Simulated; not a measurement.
# SnMnRh2, PBE: a self-consistent calculation at fixed positions

Program: an electronic-structure code (development build), plane waves with its own PAW datasets. The cell is a known structure type with other elements put in, then strained and with its atoms displaced. It was generated, and needn't be a real material.

## Input

Lengths are in Å, energies in eV and positions fractional. Keys for the starting density, mixing and convergence are left out.

```yaml
crystal:
  lattice:
    - [0.049391, 3.254707, 3.106519]
    - [3.076806, 0.01069, 3.14522]
    - [3.111159, 3.327762, -0.023664]
  atoms:
    - { symbol: Sn, position: [0.478769, 0.524077, 0.525572] }
    - { symbol: Mn, position: [0.975468, 0.021983, 0.975213] }
    - { symbol: Rh, position: [0.26312, 0.222327, 0.283758] }
    - { symbol: Rh, position: [0.764315, 0.738977, 0.770577] }
kpoints:
  mp_grid: { grid: [5, 5, 5], shift: [0.5, 0.0, 0.5] }
magnetization:
  spin_polarized: false
scf:
  occupations: { method: fermi_dirac }
  lower_state_search: "off"
hamiltonian:
  pseudopotentials: { kind: paw }
  xc: pbe
basis:
  ecutwfc: 420
```

## Result

- Free energy: -22728.3484 eV per cell, -5682.0871 eV per atom (its zero depends on the PAW datasets)
- Energy extrapolated to zero smearing: -22728.1686 eV per cell
- Valence electrons: 63
- k-points at the start of the run: 63
- Spin: not polarised

Electrons near each atom are the smooth valence density's integral over a sphere (radii in Å: Sn 1.40, Mn 1.40, Rh 1.40). The spheres may overlap, only waves up to 11 Å⁻¹ are summed, and the values aren't ionic charges.

| Atom | Electrons |
|---|---|
| Sn 1 | 12.49 |
| Mn 2 | 14.45 |
| Rh 3 | 16.32 |
| Rh 4 | 16.31 |

Long-wave Fourier components of the smooth valence density, as its integral over the cell times exp(-iG·r), in electrons:

| h k l | d, Å | Re | Im |
|---|---|---|---|
| 0 0 1 | 3.698 | 1.05 | 3.51 |
| 1 1 1 | 3.664 | 1.72 | 3.71 |
| 0 1 0 | 3.646 | 3.39 | 0.00 |
| 1 0 0 | 3.588 | 2.17 | 0.51 |
| 1 0 1 | 3.284 | -3.04 | 9.03 |
| 1 1 0 | 3.137 | -3.07 | -0.77 |
| 0 1 1 | 3.068 | -3.41 | -1.30 |
| 0 1 -1 | 2.291 | 29.7 | 2.23 |
| 1 1 2 | 2.272 | 29.0 | -4.13 |
| 2 1 1 | 2.247 | 29.2 | -1.05 |
| 1 -1 0 | 2.213 | 28.6 | 0.84 |
| 1 2 1 | 2.199 | 29.0 | -1.83 |
| 1 0 -1 | 2.188 | 28.9 | 2.95 |
| 1 0 2 | 1.984 | 2.49 | 3.91 |

This state isn't known to be the ground state.
